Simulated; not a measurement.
# Sb2SmNi2, revPBE: a self-consistent calculation at fixed positions

Program: an electronic-structure code (development build), plane waves with its own PAW datasets. The cell is a known structure type with other elements put in, then strained and with its atoms displaced. It was generated, and needn't be a real material.

## Input

Lengths are in Å, energies in eV and positions fractional. Keys for the starting density, mixing and convergence are left out.

```yaml
crystal:
  lattice:
    - [0.053141, 4.419652, 0.032641]
    - [4.283581, 0.053141, -0.063229]
    - [2.241269, 2.198759, -4.997613]
  atoms:
    - { symbol: Sb, position: [0.359314, 0.359261, 0.270302] }
    - { symbol: Sb, position: [0.636166, 0.657752, 0.744555] }
    - { symbol: Sm, position: [0.959355, 0.024906, 0.021508] }
    - { symbol: Ni, position: [0.825564, 0.315657, 0.444633] }
    - { symbol: Ni, position: [0.273832, 0.757258, 0.472734] }
kpoints:
  mp_grid: { grid: [5, 5, 4], shift: [0.0, 0.0, 0.0] }
magnetization:
  spin_polarized: false
scf:
  occupations: { method: fermi_dirac, width: 0.012 }
  lower_state_search: "off"
hamiltonian:
  pseudopotentials: { kind: paw }
  xc: revpbe
basis:
  ecutwfc: 420
```

## Result

- Free energy: -32916.5688 eV per cell, -6583.3138 eV per atom (its zero depends on the PAW datasets)
- Energy extrapolated to zero smearing: -32916.5637 eV per cell
- Valence electrons: 82
- k-points at the start of the run: 51
- Spin: not polarised

Electrons near each atom are the smooth valence density's integral over a sphere (radii in Å: Sb 1.40, Sm 1.40, Ni 1.38). The spheres may overlap, only waves up to 11 Å⁻¹ are summed, and the values aren't ionic charges.

| Atom | Electrons |
|---|---|
| Sb 1 | 13.70 |
| Sb 2 | 13.39 |
| Sm 3 | 13.73 |
| Ni 4 | 18.02 |
| Ni 5 | 17.95 |

Long-wave Fourier components of the smooth valence density, as its integral over the cell times exp(-iG·r), in electrons:

| h k l | d, Å | Re | Im |
|---|---|---|---|
| 0 0 1 | 4.980 | -20.8 | -9.88 |
| 1 0 0 | 4.062 | 1.33 | 1.11 |
| 1 0 1 | 4.016 | -6.81 | 1.95 |
| 0 1 1 | 3.976 | -2.94 | -1.45 |
| 0 1 0 | 3.892 | -7.41 | 0.26 |
| 1 1 1 | 3.113 | 1.10 | 5.66 |
| 1 -1 0 | 3.037 | -1.60 | 7.05 |
| 1 0 -1 | 2.674 | 14.7 | 7.24 |
| 0 1 2 | 2.662 | 18.0 | -4.90 |
| 1 1 2 | 2.653 | 33.9 | -2.03 |
| 1 0 2 | 2.635 | 19.2 | -1.14 |
| 1 -1 -1 | 2.630 | 30.1 | -4.71 |
| 1 1 0 | 2.627 | 24.2 | -11.5 |
| 0 1 -1 | 2.587 | 26.5 | -3.42 |

This state isn't known to be the ground state.
